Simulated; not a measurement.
# ClF4, PBE: a self-consistent calculation at fixed positions

Program: an electronic-structure code (development build), plane waves with its own PAW datasets. The system is an isolated atom, molecule or cluster in a periodic box.

## Input

Lengths are in Å, energies in eV and positions fractional. Keys for the starting density, mixing and convergence are left out.

```yaml
crystal:
  lattice:
    - [9.642965, 0.0, 0.0]
    - [0.0, 9.315869, 0.0]
    - [0.0, 0.0, 9.565106]
  atoms:
    - { symbol: Cl, position: [0.480704739, 0.484550336, 0.488421414], spin: 1.0 }
    - { symbol: F, position: [0.613644991, 0.544771413, 0.411506865] }
    - { symbol: F, position: [0.386355009, 0.398692253, 0.386126806] }
    - { symbol: F, position: [0.39355281, 0.616038564, 0.550354681] }
    - { symbol: F, position: [0.528749234, 0.383961436, 0.613873194] }
kpoints:
  mp_grid: { grid: [1, 1, 1], shift: [0.0, 0.0, 0.0] }
magnetization:
  spin_polarized: true
scf:
  occupations: { method: fermi_dirac }
hamiltonian:
  pseudopotentials: { kind: paw }
  xc: pbe
basis:
  ecutwfc: 420
```

## Result

- Free energy: -4299.0459 eV per cell, -859.8092 eV per atom (its zero depends on the PAW datasets)
- Energy extrapolated to zero smearing: -4298.9695 eV per cell
- Valence electrons: 35
- k-points at the start of the run: 1
- Spin: collinear
- Total spin moment of the cell: about 1.0 μB

Electrons near each atom are the smooth valence density's integral over a sphere (radii in Å: Cl 1.28, F 0.96). The spheres may overlap, only waves up to 11 Å⁻¹ are summed, and the values aren't ionic charges. The spin moments are the program's own, from other spheres that don't overlap.

| Atom | Electrons | Spin moment, μB |
|---|---|---|
| Cl 1 | 8.83 | 0.25 |
| F 2 | 6.79 | 0.08 |
| F 3 | 6.81 | 0.07 |
| F 4 | 6.78 | 0.11 |
| F 5 | 6.78 | 0.09 |

Long-wave Fourier components of the smooth valence density, as its integral over the cell times exp(-iG·r), in electrons:

| h k l | d, Å | Re | Im |
|---|---|---|---|
| 1 0 0 | 9.643 | -28.7 | -3.77 |
| 0 0 1 | 9.565 | -28.9 | -1.91 |
| 0 1 0 | 9.316 | -28.4 | -2.75 |
| 1 0 1 | 6.791 | 23.6 | 3.72 |
| 1 0 -1 | 6.791 | 23.7 | 2.89 |
| 1 1 0 | 6.700 | 23.0 | 5.20 |
| 1 -1 0 | 6.700 | 23.6 | -0.86 |
| 0 1 1 | 6.674 | 23.4 | 3.56 |
| 0 1 -1 | 6.674 | 23.7 | -1.43 |
| 1 1 1 | 5.488 | -20.3 | -0.91 |
| 1 1 -1 | 5.488 | -18.7 | -5.99 |
| 1 -1 1 | 5.488 | -18.8 | -5.21 |
| 1 -1 -1 | 5.488 | -19.4 | 4.40 |
| 2 0 0 | 4.822 | 13.9 | 5.10 |

This state isn't known to be the ground state.
